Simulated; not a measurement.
# Be5AuHf2S4, a composed functional: a self-consistent calculation at fixed positions

Program: an electronic-structure code (development build), plane waves with its own PAW datasets. The cell is a stack of two films. It was generated, and needn't be a real material.

## Input

Lengths are in Å, energies in eV and positions fractional. Keys for the starting density, mixing and convergence are left out.

```yaml
crystal:
  lattice:
    - [4.364606, 0.008936, 0.052051]
    - [2.174564, -3.759681, -0.014724]
    - [0.135386, 0.122389, 11.358268]
  atoms:
    - { symbol: Be, position: [0.009103, 0.376544, 0.062771] }
    - { symbol: Be, position: [0.479326, 0.269688, 0.052474] }
    - { symbol: Be, position: [0.654362, 0.531791, 0.191145] }
    - { symbol: Be, position: [0.5202, 0.852439, 0.063629] }
    - { symbol: Au, position: [0.957785, 0.86832, 0.188837] }
    - { symbol: Be, position: [0.358925, 0.189902, 0.246665] }
    - { symbol: Hf, position: [0.632929, 0.592463, 0.503699] }
    - { symbol: Hf, position: [0.921433, 0.942379, 0.812341] }
    - { symbol: S, position: [0.967629, 0.894243, 0.567178] }
    - { symbol: S, position: [0.282709, 0.226, 0.892719] }
    - { symbol: S, position: [0.294321, 0.251734, 0.415512] }
    - { symbol: S, position: [0.677424, 0.579902, 0.716684] }
kpoints:
  mp_grid: { grid: [5, 5, 2], shift: [0.5, 0.5, 0.5] }
magnetization:
  spin_polarized: false
scf:
  occupations: { method: cold, width: 0.0384 }
  lower_state_search: "off"
hamiltonian:
  pseudopotentials: { kind: paw }
  xc:
    exchange: { pbe: { weight: 1.0, kappa: 0.57, mu: 0.1556 } }
    correlation: pbesol
basis:
  ecutwfc: 420
```

## Result

- Free energy: -48354.8599 eV per cell, -4029.5717 eV per atom (its zero depends on the PAW datasets)
- Energy extrapolated to zero smearing: -48354.8597 eV per cell
- Valence electrons: 105
- k-points at the start of the run: 25
- Spin: not polarised

Electrons near each atom are the smooth valence density's integral over a sphere (radii in Å: Be 1.31, Au 1.40, Hf 1.40, S 1.32). The spheres may overlap, only waves up to 11 Å⁻¹ are summed, and the values aren't ionic charges.

| Atom | Electrons |
|---|---|
| Be 1 | 2.41 |
| Be 2 | 2.52 |
| Be 3 | 2.17 |
| Be 4 | 2.39 |
| Au 5 | 18.00 |
| Be 6 | 2.26 |
| Hf 7 | 23.96 |
| Hf 8 | 23.87 |
| S 9 | 5.49 |
| S 10 | 5.55 |
| S 11 | 5.52 |
| S 12 | 5.51 |

Long-wave Fourier components of the smooth valence density, as its integral over the cell times exp(-iG·r), in electrons:

| h k l | d, Å | Re | Im |
|---|---|---|---|
| 0 0 1 | 11.354 | -9.62 | 9.71 |
| 0 0 2 | 5.677 | -2.38 | 2.76 |
| 0 0 3 | 3.785 | -50.6 | -1.86 |
| 1 0 0 | 3.781 | 15.7 | 24.7 |
| 1 1 0 | 3.769 | 15.5 | 7.18 |
| 0 1 0 | 3.764 | 10.7 | 23.2 |
| 1 0 1 | 3.622 | 12.2 | -5.67 |
| 0 1 -1 | 3.595 | 24.8 | -13.7 |
| 1 1 1 | 3.588 | 1.39 | 33.3 |
| 1 1 -1 | 3.567 | 1.18 | 18.7 |
| 1 0 -1 | 3.554 | 28.9 | -14.6 |
| 0 1 1 | 3.550 | 23.9 | -0.04 |
| 1 0 2 | 3.194 | -25.2 | 2.41 |
| 0 1 -2 | 3.168 | -38.0 | -10.3 |

This state isn't known to be the ground state.
